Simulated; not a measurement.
# DyPd3B, PBE: a self-consistent calculation at fixed positions

Program: an electronic-structure code (development build), plane waves with its own PAW datasets. The cell is a known structure type with other elements put in, then strained and with its atoms displaced. It was generated, and needn't be a real material.

## Input

Lengths are in Å, energies in eV and positions fractional. Keys for the starting density, mixing and convergence are left out.

```yaml
crystal:
  lattice:
    - [4.199953, -0.090611, -0.046846]
    - [-0.090611, 4.321291, 0.028515]
    - [-0.046846, 0.028515, 4.230668]
  atoms:
    - { symbol: Dy, position: [0.024347, 0.998302, 0.997804] }
    - { symbol: Pd, position: [0.976463, 0.499694, 0.48699] }
    - { symbol: Pd, position: [0.501508, 0.00593, 0.514965] }
    - { symbol: Pd, position: [0.491929, 0.492408, 0.989506] }
    - { symbol: B, position: [0.491086, 0.496456, 0.488882] }
kpoints:
  mp_grid: { grid: [4, 4, 4], shift: [0.0, 0.0, 0.5] }
magnetization:
  spin_polarized: true
scf:
  occupations: { method: fermi_dirac }
hamiltonian:
  pseudopotentials: { kind: paw }
  xc: pbe
basis:
  ecutwfc: 420
```

## Result

- Free energy: -31682.7256 eV per cell, -6336.5451 eV per atom (its zero depends on the PAW datasets)
- Energy extrapolated to zero smearing: -31682.6074 eV per cell
- Valence electrons: 77
- k-points at the start of the run: 32
- Spin: collinear
- Total spin moment of the cell: about 4.7 μB

Electrons near each atom are the smooth valence density's integral over a sphere (radii in Å: Dy 1.40, Pd 1.40, B 1.15). The spheres may overlap, only waves up to 11 Å⁻¹ are summed, and the values aren't ionic charges. The spin moments are the program's own, from other spheres that don't overlap.

| Atom | Electrons | Spin moment, μB |
|---|---|---|
| Dy 1 | 17.87 | 4.63 |
| Pd 2 | 17.55 | 0.01 |
| Pd 3 | 17.50 | 0.01 |
| Pd 4 | 17.54 | 0.01 |
| B 5 | 3.22 | 0.01 |

Long-wave Fourier components of the smooth valence density, as its integral over the cell times exp(-iG·r), in electrons:

| h k l | d, Å | Re | Im |
|---|---|---|---|
| 0 1 0 | 4.318 | -0.98 | -1.14 |
| 0 0 1 | 4.230 | -0.89 | 1.19 |
| 1 0 0 | 4.196 | -1.28 | -0.94 |
| 1 -1 0 | 3.075 | 2.27 | -4.08 |
| 0 1 1 | 3.041 | 2.41 | 1.64 |
| 1 0 -1 | 3.012 | 2.09 | -1.74 |
| 0 1 -1 | 3.003 | 2.23 | -1.49 |
| 1 1 0 | 2.948 | 2.18 | -1.72 |
| 1 0 1 | 2.947 | 2.43 | -6.72 |
| 1 -1 -1 | 2.517 | 39.3 | -0.66 |
| 1 -1 1 | 2.458 | 38.3 | 0.53 |
| 1 1 -1 | 2.426 | 38.0 | -0.23 |
| 1 1 1 | 2.411 | 37.4 | 0.92 |
| 0 2 0 | 2.159 | 34.6 | 0.43 |

This state isn't known to be the ground state. An open f shell has many self-consistent states, and a run often ends in a higher one.
